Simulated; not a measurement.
# Y2P2Ca, PBE0: a self-consistent calculation at fixed positions

Program: an electronic-structure code (development build), plane waves with its own PAW datasets. The cell is a known structure type with other elements put in, then strained and with its atoms displaced. It was generated, and needn't be a real material.

## Input

Lengths are in Å, energies in eV and positions fractional. Keys for the starting density, mixing and convergence are left out.

```yaml
crystal:
  lattice:
    - [2.181549, 3.982259, 0.067564]
    - [-2.194902, 3.989968, 0.053719]
    - [0.023439, 0.118543, 7.541076]
  atoms:
    - { symbol: "Y", position: [0.316442, 0.306255, 0.627587] }
    - { symbol: "Y", position: [0.666813, 0.66976, 0.386347] }
    - { symbol: P, position: [0.365225, 0.311002, 0.271847] }
    - { symbol: P, position: [0.69332, 0.648633, 0.74639] }
    - { symbol: Ca, position: [0.963456, 0.991967, 0.973439] }
kpoints:
  mp_grid: { grid: [3, 3, 2], shift: [0, 0, 0] }
magnetization:
  spin_polarized: false
scf:
  occupations: { method: fermi_dirac }
hamiltonian:
  pseudopotentials: { kind: paw }
  xc: pbe0
basis:
  ecutwfc: 420
```

## Result

The hybrid ran on the mesh above. Its free energy and density were then corrected to a 5×5×3 mesh, by adding the change that a PBE run showed between the two meshes.

- Free energy: -11036.8847 eV per cell, -2207.3769 eV per atom (its zero depends on the PAW datasets)
- Valence electrons: 42
- k-points at the start of the run: 10
- Spin: not polarised

Electrons near each atom are the smooth valence density's integral over a sphere (radii in Å: Y 1.40, P 1.39, Ca 1.40). The spheres may overlap, only waves up to 11 Å⁻¹ are summed, and the values aren't ionic charges.

| Atom | Electrons |
|---|---|
| Y 1 | 9.07 |
| Y 2 | 8.99 |
| P 3 | 4.65 |
| P 4 | 4.72 |
| Ca 5 | 8.30 |

Long-wave Fourier components of the smooth valence density, as its integral over the cell times exp(-iG·r), in electrons:

| h k l | d, Å | Re | Im |
|---|---|---|---|
| 0 0 1 | 7.538 | -5.89 | 2.13 |
| 1 1 0 | 3.985 | -4.91 | 1.00 |
| 0 1 0 | 3.842 | -1.54 | -0.47 |
| 1 0 0 | 3.830 | -2.34 | 1.70 |
| 0 0 2 | 3.769 | 1.57 | 2.73 |
| 1 1 1 | 3.569 | 9.23 | 2.10 |
| 1 1 -1 | 3.479 | 13.9 | 2.80 |
| 1 0 1 | 3.443 | 13.1 | 3.49 |
| 0 1 1 | 3.436 | 13.0 | 1.39 |
| 0 1 -1 | 3.410 | 6.45 | -0.37 |
| 1 0 -1 | 3.387 | 6.86 | -0.51 |
| 1 1 2 | 2.781 | 12.5 | 3.10 |
| 1 0 2 | 2.714 | -2.37 | 2.42 |
| 0 1 2 | 2.703 | -2.04 | 2.01 |

This state isn't known to be the ground state.
